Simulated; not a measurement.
# RbCoF3, a composed functional: a self-consistent calculation at fixed positions

Program: an electronic-structure code (development build), plane waves with its own PAW datasets. The cell is a known structure type with other elements put in, at an estimated volume. It was generated, and needn't be a real material.

## Input

Lengths are in Å, energies in eV and positions fractional. Keys for the starting density, mixing and convergence are left out.

```yaml
crystal:
  lattice:
    - [-3.99332325, 0.0, 0.0]
    - [0.0, -2.91246571, 2.93329467]
    - [0.0, 2.91246571, 2.93329467]
  atoms:
    - { symbol: Rb, position: [0.0, 0.0, 0.0] }
    - { symbol: Co, position: [0.5, 0.5206, 0.5206] }
    - { symbol: F, position: [0.0, 0.4644, 0.4644] }
    - { symbol: F, position: [0.5, 0.9632, 0.4906] }
    - { symbol: F, position: [0.5, 0.4906, 0.9632] }
kpoints:
  mp_grid: { grid: [5, 4, 4], shift: [0.5, 0.5, 0.5] }
magnetization:
  spin_polarized: false
scf:
  occupations: { method: fermi_dirac, width: 0.1067 }
  lower_state_search: "off"
hamiltonian:
  pseudopotentials: { kind: paw }
  xc: { exchange: { slater: 0.9, pbe: 0.1 }, correlation: pbe }
basis:
  ecutwfc: 420
```

## Result

- Free energy: -10546.8754 eV per cell, -2109.3751 eV per atom (its zero depends on the PAW datasets)
- Energy extrapolated to zero smearing: -10546.7586 eV per cell
- Valence electrons: 47
- k-points at the start of the run: 18
- Spin: not polarised

Electrons near each atom are the smooth valence density's integral over a sphere (radii in Å: Rb 1.40, Co 1.39, F 0.96). The spheres may overlap, only waves up to 11 Å⁻¹ are summed, and the values aren't ionic charges.

| Atom | Electrons |
|---|---|
| Rb 1 | 7.47 |
| Co 2 | 17.02 |
| F 3 | 6.65 |
| F 4 | 6.67 |
| F 5 | 6.67 |

Long-wave Fourier components of the smooth valence density, as its integral over the cell times exp(-iG·r), in electrons:

| h k l | d, Å | Re | Im |
|---|---|---|---|
| 0 0 1 | 4.133 | -14.4 | 1.51 |
| 0 1 0 | 4.133 | -14.4 | 1.51 |
| 1 0 0 | 3.993 | -14.5 | 0.00 |
| 0 1 1 | 2.933 | 10.5 | -3.94 |
| 0 1 -1 | 2.913 | 11.1 | 0.00 |
| 1 0 1 | 2.872 | 10.9 | -3.67 |
| 1 0 -1 | 2.872 | 10.9 | 3.67 |
| 1 1 0 | 2.872 | 10.9 | -3.67 |
| 1 -1 0 | 2.872 | 10.9 | 3.67 |
| 1 1 1 | 2.364 | 5.31 | 7.48 |
| 1 -1 -1 | 2.364 | 5.31 | -7.48 |
| 1 1 -1 | 2.353 | 5.57 | 0.00 |
| 1 -1 1 | 2.353 | 5.57 | 0.00 |
| 0 0 2 | 2.067 | 22.9 | 1.54 |

This state isn't known to be the ground state.
